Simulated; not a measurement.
# HgSnAg2S4, a composed functional: a self-consistent calculation at fixed positions

Program: an electronic-structure code (development build), plane waves with its own PAW datasets. The cell is a known structure type with other elements put in, at an estimated volume. It was generated, and needn't be a real material.

## Input

Lengths are in Å, energies in eV and positions fractional. Keys for the starting density, mixing and convergence are left out.

```yaml
crystal:
  lattice:
    - [0.0, 5.799806, 0.0]
    - [5.799806, 0.0, 0.0]
    - [2.899903, 2.899903, -5.6441]
  atoms:
    - { symbol: Hg, position: [0.0, 0.0, 0.0] }
    - { symbol: Sn, position: [0.5, 0.5, 0.0] }
    - { symbol: Ag, position: [0.25, 0.75, 0.5] }
    - { symbol: Ag, position: [0.75, 0.25, 0.5] }
    - { symbol: S, position: [0.60342, 0.60342, 0.27356] }
    - { symbol: S, position: [0.39658, 0.87698, 0.72644] }
    - { symbol: S, position: [0.12302, 0.12302, 0.27356] }
    - { symbol: S, position: [0.87698, 0.39658, 0.72644] }
kpoints:
  mp_grid: { grid: [4, 4, 3], shift: [0.5, 0.5, 0.5] }
magnetization:
  spin_polarized: false
scf:
  occupations: { method: gaussian, width: 0.0156 }
  lower_state_search: "off"
hamiltonian:
  pseudopotentials: { kind: paw }
  xc: { exchange: rpw86, correlation: lda }
basis:
  ecutwfc: 420
```

## Result

- Free energy: -39233.2184 eV per cell, -4904.1523 eV per atom (its zero depends on the PAW datasets)
- Energy extrapolated to zero smearing: -39233.2184 eV per cell
- Valence electrons: 96
- k-points at the start of the run: 16
- Spin: not polarised

Electrons near each atom are the smooth valence density's integral over a sphere (radii in Å: Hg 1.40, Sn 1.40, Ag 1.40, S 1.32). The spheres may overlap, only waves up to 11 Å⁻¹ are summed, and the values aren't ionic charges.

| Atom | Electrons |
|---|---|
| Hg 1 | 18.52 |
| Sn 2 | 12.23 |
| Ag 3 | 18.27 |
| Ag 4 | 18.27 |
| S 5 | 5.44 |
| S 6 | 5.44 |
| S 7 | 5.44 |
| S 8 | 5.44 |

Long-wave Fourier components of the smooth valence density, as its integral over the cell times exp(-iG·r), in electrons:

| h k l | d, Å | Re | Im |
|---|---|---|---|
| 0 0 1 | 5.644 | -7.49 | 0.00 |
| 0 1 0 | 5.159 | 4.86 | 0.00 |
| 0 1 1 | 5.159 | 4.86 | 0.00 |
| 1 0 0 | 5.159 | 4.86 | 0.00 |
| 1 0 1 | 5.159 | 4.86 | 0.00 |
| 1 1 1 | 4.101 | -4.91 | 0.00 |
| 1 -1 0 | 4.101 | -4.91 | 0.00 |
| 1 1 0 | 3.318 | 49.3 | -12.3 |
| 1 1 2 | 3.318 | 49.3 | 12.3 |
| 1 -1 1 | 3.318 | 49.3 | -12.3 |
| 1 -1 -1 | 3.318 | 49.3 | 12.3 |
| 0 1 2 | 3.157 | 5.24 | 0.00 |
| 0 1 -1 | 3.157 | 5.24 | 0.00 |
| 1 0 2 | 3.157 | 5.24 | 0.00 |

This state isn't known to be the ground state.
